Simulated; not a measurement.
# Au9Ca3, B3LYP5: a self-consistent calculation at fixed positions

Program: an electronic-structure code (development build), plane waves with its own PAW datasets. The system is an isolated atom, molecule or cluster in a periodic box.

## Input

Lengths are in Å, energies in eV and positions fractional. Keys for the starting density, mixing and convergence are left out.

```yaml
crystal:
  lattice:
    - [13.097784, 0.0, 0.0]
    - [0.0, 13.855712, 0.0]
    - [0.0, 0.0, 14.672493]
  atoms:
    - { symbol: Au, position: [0.454615068, 0.561686615, 0.534009516] }
    - { symbol: Au, position: [0.510808419, 0.574974368, 0.649270269] }
    - { symbol: Au, position: [0.515788013, 0.682948629, 0.726088613] }
    - { symbol: Au, position: [0.574336406, 0.464530613, 0.696392162] }
    - { symbol: Ca, position: [0.620063614, 0.608179627, 0.445598758] }
    - { symbol: Ca, position: [0.525026171, 0.361337181, 0.556075952] }
    - { symbol: Au, position: [0.579106852, 0.511164517, 0.303062451] }
    - { symbol: Au, position: [0.63539991, 0.397210505, 0.352630832] }
    - { symbol: Au, position: [0.693157039, 0.410153499, 0.463649185] }
    - { symbol: Au, position: [0.627411349, 0.290058199, 0.273911387] }
    - { symbol: Ca, position: [0.365069421, 0.709941801, 0.457953431] }
    - { symbol: Au, position: [0.306842961, 0.623904988, 0.30920322] }
kpoints:
  mp_grid: { grid: [1, 1, 1], shift: [0, 0, 0] }
magnetization:
  spin_polarized: false
scf:
  occupations: { method: cold, width: 0.0656 }
hamiltonian:
  pseudopotentials: { kind: paw }
  xc: b3lyp5
total_charge: -1
basis:
  ecutwfc: 420
```

## Result

- Free energy: -123796.4803 eV per cell, -10316.3734 eV per atom (its zero depends on the PAW datasets)
- Valence electrons: 202
- k-points at the start of the run: 1
- Spin: not polarised

Electrons near each atom are the smooth valence density's integral over a sphere (radii in Å: Au 1.40, Ca 1.40). The spheres may overlap, only waves up to 11 Å⁻¹ are summed, and the values aren't ionic charges.

| Atom | Electrons |
|---|---|
| Au 1 | 19.60 |
| Au 2 | 22.44 |
| Au 3 | 19.21 |
| Au 4 | 19.33 |
| Ca 5 | 8.62 |
| Ca 6 | 8.55 |
| Au 7 | 19.26 |
| Au 8 | 22.65 |
| Au 9 | 19.81 |
| Au 10 | 19.17 |
| Ca 11 | 8.52 |
| Au 12 | 17.78 |

Long-wave Fourier components of the smooth valence density, as its integral over the cell times exp(-iG·r), in electrons:

| h k l | d, Å | Re | Im |
|---|---|---|---|
| 0 0 1 | 14.672 | -110 | -20.1 |
| 0 1 0 | 13.856 | -143 | 11.5 |
| 1 0 0 | 13.098 | -148 | 43.3 |
| 0 1 1 | 10.074 | 53.2 | 2.46 |
| 0 1 -1 | 10.074 | 112 | -15.6 |
| 1 0 1 | 9.771 | 89.0 | -28.9 |
| 1 0 -1 | 9.771 | 69.0 | -16.6 |
| 1 1 0 | 9.518 | 153 | -47.6 |
| 1 -1 0 | 9.518 | 59.4 | -20.2 |
| 1 1 1 | 7.985 | -60.8 | 5.57 |
| 1 1 -1 | 7.985 | -109 | 53.3 |
| 1 -1 1 | 7.985 | -68.0 | 51.1 |
| 1 -1 -1 | 7.985 | -2.23 | -25.0 |
| 0 0 2 | 7.336 | -31.7 | 16.6 |

This state isn't known to be the ground state.
